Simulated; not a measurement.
# Mo4Li4S8, PBE: a self-consistent calculation at fixed positions

Program: an electronic-structure code (development build), plane waves with its own PAW datasets. The cell is a slab in vacuum. It was generated, and needn't be a real material.

## Input

Lengths are in Å, energies in eV and positions fractional. Keys for the starting density, mixing and convergence are left out.

```yaml
crystal:
  lattice:
    - [6.532997, 0.0, 0.0]
    - [-2.839644, 8.800445, 0.0]
    - [0.0, 0.0, 18.86290745]
  atoms:
    - { symbol: Mo, position: [0.412058, 0.177977, 0.57413389] }
    - { symbol: Mo, position: [0.911101, 0.138299, 0.54951142] }
    - { symbol: Li, position: [0.924088, 0.653482, 0.55400939] }
    - { symbol: Li, position: [0.422929, 0.648807, 0.53878877] }
    - { symbol: Mo, position: [0.8528, 0.43831, 0.42562096] }
    - { symbol: Mo, position: [0.251499, 0.342502, 0.45079857] }
    - { symbol: S, position: [0.578167, 0.49571, 0.518571] }
    - { symbol: S, position: [0.753941, 0.817369, 0.57823039] }
    - { symbol: S, position: [0.964905, 0.695613, 0.42806358] }
    - { symbol: S, position: [0.15452, 0.083657, 0.43484961] }
    - { symbol: S, position: [0.981135, 0.469281, 0.54199171] }
    - { symbol: S, position: [0.358832, 0.840824, 0.58002193] }
    - { symbol: S, position: [0.385141, 0.66124, 0.41997807] }
    - { symbol: S, position: [0.707233, 0.111634, 0.44718172] }
    - { symbol: Li, position: [0.207564, 0.871076, 0.44003951] }
    - { symbol: Li, position: [0.835812, 0.928538, 0.43457337] }
kpoints:
  mp_grid: { grid: [3, 2, 1], shift: [0.5, 0.5, 0.0] }
magnetization:
  spin_polarized: false
scf:
  occupations: { method: fermi_dirac }
hamiltonian:
  pseudopotentials: { kind: paw }
  xc: pbe
basis:
  ecutwfc: 420
```

## Result

- Free energy: -27851.4420 eV per cell, -1740.7151 eV per atom (its zero depends on the PAW datasets)
- Energy extrapolated to zero smearing: -27851.1142 eV per cell
- Valence electrons: 116
- k-points at the start of the run: 3
- Spin: not polarised

Electrons near each atom are the smooth valence density's integral over a sphere (radii in Å: Mo 1.40, Li 1.40, S 1.32). The spheres may overlap, only waves up to 11 Å⁻¹ are summed, and the values aren't ionic charges.

| Atom | Electrons |
|---|---|
| Mo 1 | 12.02 |
| Mo 2 | 12.25 |
| Li 3 | 3.81 |
| Li 4 | 3.80 |
| Mo 5 | 12.49 |
| Mo 6 | 12.36 |
| S 7 | 5.33 |
| S 8 | 5.12 |
| S 9 | 5.45 |
| S 10 | 5.44 |
| S 11 | 5.39 |
| S 12 | 5.07 |
| S 13 | 5.10 |
| S 14 | 5.32 |
| Li 15 | 3.62 |
| Li 16 | 3.26 |

Long-wave Fourier components of the smooth valence density, as the integral over the cell of the density times exp(-iG·r), in electrons:

| h k l | d, Å | Re | Im |
|---|---|---|---|
| 0 0 1 | 18.863 | -105 | -2.37 |
| 0 0 2 | 9.431 | 76.0 | 3.99 |
| 0 1 0 | 8.800 | -5.27 | -17.2 |
| 0 1 1 | 7.975 | 5.81 | 25.8 |
| 0 1 -1 | 7.975 | 4.74 | 7.29 |
| 0 1 2 | 6.434 | -6.08 | -30.0 |
| 0 1 -2 | 6.434 | -4.35 | 0.81 |
| 0 0 3 | 6.288 | -38.6 | -4.36 |
| 1 0 0 | 6.217 | 9.06 | -0.26 |
| 1 -1 0 | 6.024 | 1.49 | 0.77 |
| 1 0 1 | 5.905 | -9.40 | -6.56 |
| 1 0 -1 | 5.905 | -7.84 | 6.82 |
| 1 -1 1 | 5.739 | -1.75 | -0.09 |
| 1 -1 -1 | 5.739 | -2.29 | -2.74 |

This state isn't known to be the ground state.
